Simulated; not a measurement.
# Cs2Te6Fe, r2SCAN +U: a self-consistent calculation at fixed positions

Program: an electronic-structure code (development build), plane waves with its own PAW datasets. The cell is a crystal's, with a point defect. It was generated, and needn't be a real material.

## Input

Lengths are in Å, energies in eV and positions fractional. Keys for the starting density, mixing and convergence are left out.

```yaml
crystal:
  lattice:
    - [3.92558, 6.54729, 0.030178]
    - [-3.928494, 6.548972, -0.037841]
    - [0.056698, -0.003688, 6.214191]
  atoms:
    - { symbol: Cs, position: [0.340958, 0.325351, 0.792812] }
    - { symbol: Cs, position: [0.663834, 0.650183, 0.273846] }
    - { symbol: Te, position: [0.167327, 0.163316, 0.298223] }
    - { symbol: Te, position: [0.81142, 0.334472, 0.784406] }
    - { symbol: Te, position: [0.705971, 0.123353, 0.19545] }
    - { symbol: Te, position: [0.80879, 0.876937, 0.748779] }
    - { symbol: Te, position: [0.1881, 0.682889, 0.255396] }
    - { symbol: Te, position: [0.318206, 0.85205, 0.734027] }
    - { symbol: Fe, position: [0.002603, 0.966469, 0.970127] }
kpoints:
  mp_grid: { grid: [3, 3, 3], shift: [0.5, 0.0, 0.0] }
magnetization:
  spin_polarized: false
scf:
  occupations: { method: fermi_dirac }
  lower_state_search: "off"
hamiltonian:
  pseudopotentials: { kind: paw }
  xc: r2scan
  hubbard:
    projectors: all-electron-ortho-atomic
    sites: [{ species: Fe, l: d, u_eff: 6.09 }]
basis:
  ecutwfc: 500
```

## Result

- Free energy: -57823.2408 eV per cell, -6424.8045 eV per atom (its zero depends on the PAW datasets)
- Energy extrapolated to zero smearing: -57823.1064 eV per cell
- Valence electrons: 130
- k-points at the start of the run: 14
- Spin: not polarised

Electrons near each atom are the smooth valence density's integral over a sphere (radii in Å: Cs 1.40, Te 1.40, Fe 1.40). The spheres may overlap, only waves up to 11 Å⁻¹ are summed, and the values aren't ionic charges.

| Atom | Electrons |
|---|---|
| Cs 1 | 6.71 |
| Cs 2 | 6.71 |
| Te 3 | 13.92 |
| Te 4 | 13.99 |
| Te 5 | 14.04 |
| Te 6 | 14.08 |
| Te 7 | 14.01 |
| Te 8 | 13.98 |
| Fe 9 | 15.88 |

Eigenvalues of the Hubbard occupation matrices (for one spin):

- Fe 9 3d: 0.21 0.34 0.96 0.97 0.97

Long-wave Fourier components of the smooth valence density, as its integral over the cell times exp(-iG·r), in electrons:

| h k l | d, Å | Re | Im |
|---|---|---|---|
| 0 1 0 | 6.736 | 30.2 | 2.45 |
| 1 0 0 | 6.734 | 20.5 | 1.50 |
| 1 1 0 | 6.548 | 27.7 | 2.15 |
| 0 0 1 | 6.213 | 16.7 | 3.64 |
| 0 1 -1 | 4.604 | 18.7 | -6.62 |
| 1 0 1 | 4.600 | -1.72 | 8.02 |
| 1 0 -1 | 4.534 | 24.6 | 9.93 |
| 0 1 1 | 4.532 | 5.31 | 1.42 |
| 1 1 -1 | 4.510 | 9.13 | 7.93 |
| 1 1 1 | 4.505 | 25.3 | 12.0 |
| 1 -1 0 | 3.927 | -0.28 | 2.64 |
| 1 2 0 | 3.816 | -1.10 | 14.3 |
| 2 1 0 | 3.815 | -1.80 | 2.76 |
| 0 2 0 | 3.368 | -11.2 | 6.48 |

This state isn't known to be the ground state.
